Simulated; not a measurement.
# HgAl2Se4, PBE: a self-consistent calculation at fixed positions

Program: an electronic-structure code (development build), plane waves with its own PAW datasets. The cell is a known structure type with other elements put in, then strained and with its atoms displaced. It was generated, and needn't be a real material.

## Input

Lengths are in Å, energies in eV and positions fractional. Keys for the starting density, mixing and convergence are left out.

```yaml
crystal:
  lattice:
    - [-0.022196, 5.618263, -0.02011]
    - [5.634314, -0.022196, 0.013707]
    - [2.792485, 2.81795, -5.54467]
  atoms:
    - { symbol: Hg, position: [0.02387, 0.038464, 0.010489] }
    - { symbol: Al, position: [0.755548, 0.342418, 0.440825] }
    - { symbol: Se, position: [0.309453, 0.38663, 0.716668] }
    - { symbol: Se, position: [0.629424, 0.023008, 0.291008] }
    - { symbol: Se, position: [0.893725, 0.874159, 0.716531] }
    - { symbol: Se, position: [0.076197, 0.634922, 0.286827] }
    - { symbol: Al, position: [0.468766, 0.438979, 0.079058] }
kpoints:
  mp_grid: { grid: [4, 4, 3], shift: [0.5, 0.0, 0.5] }
magnetization:
  spin_polarized: false
scf:
  occupations: { method: methfessel_paxton, width: 0.0212 }
  lower_state_search: "off"
hamiltonian:
  pseudopotentials: { kind: paw }
  xc: pbe
basis:
  ecutwfc: 420
```

## Result

- Free energy: -36762.9859 eV per cell, -5251.8551 eV per atom (its zero depends on the PAW datasets)
- Energy extrapolated to zero smearing: -36762.9859 eV per cell
- Valence electrons: 90
- k-points at the start of the run: 24
- Spin: not polarised

Electrons near each atom are the smooth valence density's integral over a sphere (radii in Å: Hg 1.40, Al 1.40, Se 1.40). The spheres may overlap, only waves up to 11 Å⁻¹ are summed, and the values aren't ionic charges.

| Atom | Electrons |
|---|---|
| Hg 1 | 19.27 |
| Al 2 | 2.45 |
| Se 3 | 15.44 |
| Se 4 | 15.27 |
| Se 5 | 14.85 |
| Se 6 | 15.38 |
| Al 7 | 1.67 |

Long-wave Fourier components of the smooth valence density, as its integral over the cell times exp(-iG·r), in electrons:

| h k l | d, Å | Re | Im |
|---|---|---|---|
| 0 0 1 | 5.541 | 4.22 | -2.09 |
| 0 1 0 | 5.032 | 17.6 | 3.33 |
| 1 0 1 | 5.026 | 21.3 | -1.87 |
| 0 1 1 | 5.013 | 20.6 | -10.3 |
| 1 0 0 | 4.997 | 23.5 | -1.82 |
| 1 -1 0 | 3.994 | 16.9 | 8.25 |
| 1 1 1 | 3.963 | 14.4 | -9.53 |
| 1 -1 1 | 3.253 | 13.4 | 39.1 |
| 1 -1 -1 | 3.227 | 15.5 | -39.3 |
| 1 1 2 | 3.226 | 22.4 | -48.3 |
| 1 1 0 | 3.221 | 1.24 | 37.4 |
| 1 0 2 | 3.097 | 2.10 | -3.34 |
| 0 1 -1 | 3.096 | 5.93 | 0.05 |
| 0 1 2 | 3.083 | 6.49 | -9.08 |

This state isn't known to be the ground state.
